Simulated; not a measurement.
# Ru2Sn8Mg2, r2SCAN: a self-consistent calculation at fixed positions

Program: an electronic-structure code (development build), plane waves with its own PAW datasets. The cell is strained, with displaced atoms. It was generated, and needn't be a real material.

## Input

Lengths are in Å, energies in eV and positions fractional. Keys for the starting density, mixing and convergence are left out.

```yaml
crystal:
  lattice:
    - [-0.169918, 6.984696, -0.033545]
    - [6.74172, -0.169918, -0.101837]
    - [3.370282, 3.435184, -5.840225]
  atoms:
    - { symbol: Ru, position: [0.254549, 0.259805, 0.475609] }
    - { symbol: Ru, position: [0.742209, 0.748975, 0.487785] }
    - { symbol: Sn, position: [0.701921, 0.51293, 0.2989] }
    - { symbol: Sn, position: [0.530042, 0.01882, 0.275684] }
    - { symbol: Sn, position: [0.020895, 0.202328, 0.298808] }
    - { symbol: Sn, position: [0.185842, 0.69515, 0.281467] }
    - { symbol: Sn, position: [0.807611, 0.281198, 0.716265] }
    - { symbol: Sn, position: [0.969817, 0.810441, 0.705614] }
    - { symbol: Sn, position: [0.492708, 0.966709, 0.705835] }
    - { symbol: Sn, position: [0.306914, 0.464312, 0.746865] }
    - { symbol: Mg, position: [0.989798, 0.961118, 0.016725] }
    - { symbol: Mg, position: [0.492431, 0.509776, 0.993042] }
kpoints:
  mp_grid: { grid: [3, 3, 3], shift: [0.5, 0.5, 0.0] }
magnetization:
  spin_polarized: false
scf:
  occupations: { method: fermi_dirac }
  lower_state_search: "off"
hamiltonian:
  pseudopotentials: { kind: paw }
  xc: r2scan
basis:
  ecutwfc: 500
```

## Result

- Free energy: -63944.1366 eV per cell, -5328.6781 eV per atom (its zero depends on the PAW datasets)
- Energy extrapolated to zero smearing: -63944.0840 eV per cell
- Valence electrons: 164
- k-points at the start of the run: 14
- Spin: not polarised

Electrons near each atom are the smooth valence density's integral over a sphere (radii in Å: Ru 1.40, Sn 1.40, Mg 1.40). The spheres may overlap, only waves up to 11 Å⁻¹ are summed, and the values aren't ionic charges.

| Atom | Electrons |
|---|---|
| Ru 1 | 15.12 |
| Ru 2 | 15.22 |
| Sn 3 | 12.31 |
| Sn 4 | 12.22 |
| Sn 5 | 12.33 |
| Sn 6 | 12.25 |
| Sn 7 | 12.23 |
| Sn 8 | 12.26 |
| Sn 9 | 12.26 |
| Sn 10 | 12.23 |
| Mg 11 | 8.97 |
| Mg 12 | 9.00 |

Long-wave Fourier components of the smooth valence density, as its integral over the cell times exp(-iG·r), in electrons:

| h k l | d, Å | Re | Im |
|---|---|---|---|
| 1 0 1 | 6.000 | -2.79 | -6.06 |
| 1 0 0 | 5.943 | -0.01 | 2.87 |
| 0 1 1 | 5.894 | -1.74 | 3.12 |
| 0 0 1 | 5.770 | -30.5 | -3.44 |
| 0 1 0 | 5.741 | 0.34 | 1.33 |
| 1 -1 0 | 4.970 | 19.9 | 3.91 |
| 1 1 1 | 4.729 | 18.8 | 8.48 |
| 1 -1 -1 | 3.793 | -0.10 | -0.39 |
| 1 -1 1 | 3.739 | -6.91 | 0.29 |
| 1 1 2 | 3.710 | -0.87 | -5.25 |
| 1 1 0 | 3.608 | -4.12 | 4.60 |
| 2 0 1 | 3.489 | 0.07 | 5.74 |
| 0 1 2 | 3.384 | 3.73 | -6.06 |
| 1 0 2 | 3.384 | 3.35 | -1.23 |

This state isn't known to be the ground state.
